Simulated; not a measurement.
# Sn4, a composed functional: a self-consistent calculation at fixed positions

Program: an electronic-structure code (development build), plane waves with its own PAW datasets. The cell is a known structure type with other elements put in, at an estimated volume. It was generated, and needn't be a real material.

## Input

Lengths are in Å, energies in eV and positions fractional. Keys for the starting density, mixing and convergence are left out.

```yaml
crystal:
  lattice:
    - [0.0, 3.235174, 3.235174]
    - [3.235174, 0.0, 3.235174]
    - [3.235174, 3.235174, 0.0]
  atoms:
    - { symbol: Sn, position: [0.0, 0.0, 0.0] }
    - { symbol: Sn, position: [0.5, 0.0, 0.0] }
    - { symbol: Sn, position: [0.0, 0.0, 0.5] }
    - { symbol: Sn, position: [0.0, 0.5, 0.0] }
kpoints:
  mp_grid: { grid: [5, 5, 5], shift: [0.0, 0.0, 0.0] }
magnetization:
  spin_polarized: false
scf:
  occupations: { method: fermi_dirac }
  lower_state_search: "off"
hamiltonian:
  pseudopotentials: { kind: paw }
  xc: { exchange: r2scan, correlation: pbe }
basis:
  ecutwfc: 500
```

## Result

- Free energy: -24123.7018 eV per cell, -6030.9254 eV per atom (its zero depends on the PAW datasets)
- Energy extrapolated to zero smearing: -24123.6827 eV per cell
- Valence electrons: 56
- k-points at the start of the run: 10
- Spin: not polarised

Electrons near each atom are the smooth valence density's integral over a sphere (radii in Å: Sn 1.40). The spheres may overlap, only waves up to 11 Å⁻¹ are summed, and the values aren't ionic charges.

| Atom | Electrons |
|---|---|
| Sn 1 | 14.12 |
| Sn 2 | 14.12 |
| Sn 3 | 14.12 |
| Sn 4 | 14.12 |

Long-wave Fourier components of the smooth valence density, as its integral over the cell times exp(-iG·r), in electrons:

| h k l | d, Å | Re | Im |
|---|---|---|---|
| 0 0 1 | 3.736 | 19.3 | 0.00 |
| 0 1 0 | 3.736 | 19.3 | 0.00 |
| 1 0 0 | 3.736 | 19.3 | 0.00 |
| 1 1 1 | 3.736 | -19.3 | 0.00 |
| 0 1 2 | 1.951 | 9.98 | 0.00 |
| 0 2 1 | 1.951 | 9.98 | 0.00 |
| 1 0 2 | 1.951 | 9.98 | 0.00 |
| 1 1 -1 | 1.951 | -9.98 | 0.00 |
| 1 2 0 | 1.951 | 9.98 | 0.00 |
| 1 2 2 | 1.951 | 9.98 | 0.00 |
| 1 -1 1 | 1.951 | -9.98 | 0.00 |
| 1 -1 -1 | 1.951 | -9.98 | 0.00 |
| 2 0 1 | 1.951 | 9.98 | 0.00 |
| 2 1 0 | 1.951 | 9.98 | 0.00 |

This state isn't known to be the ground state.
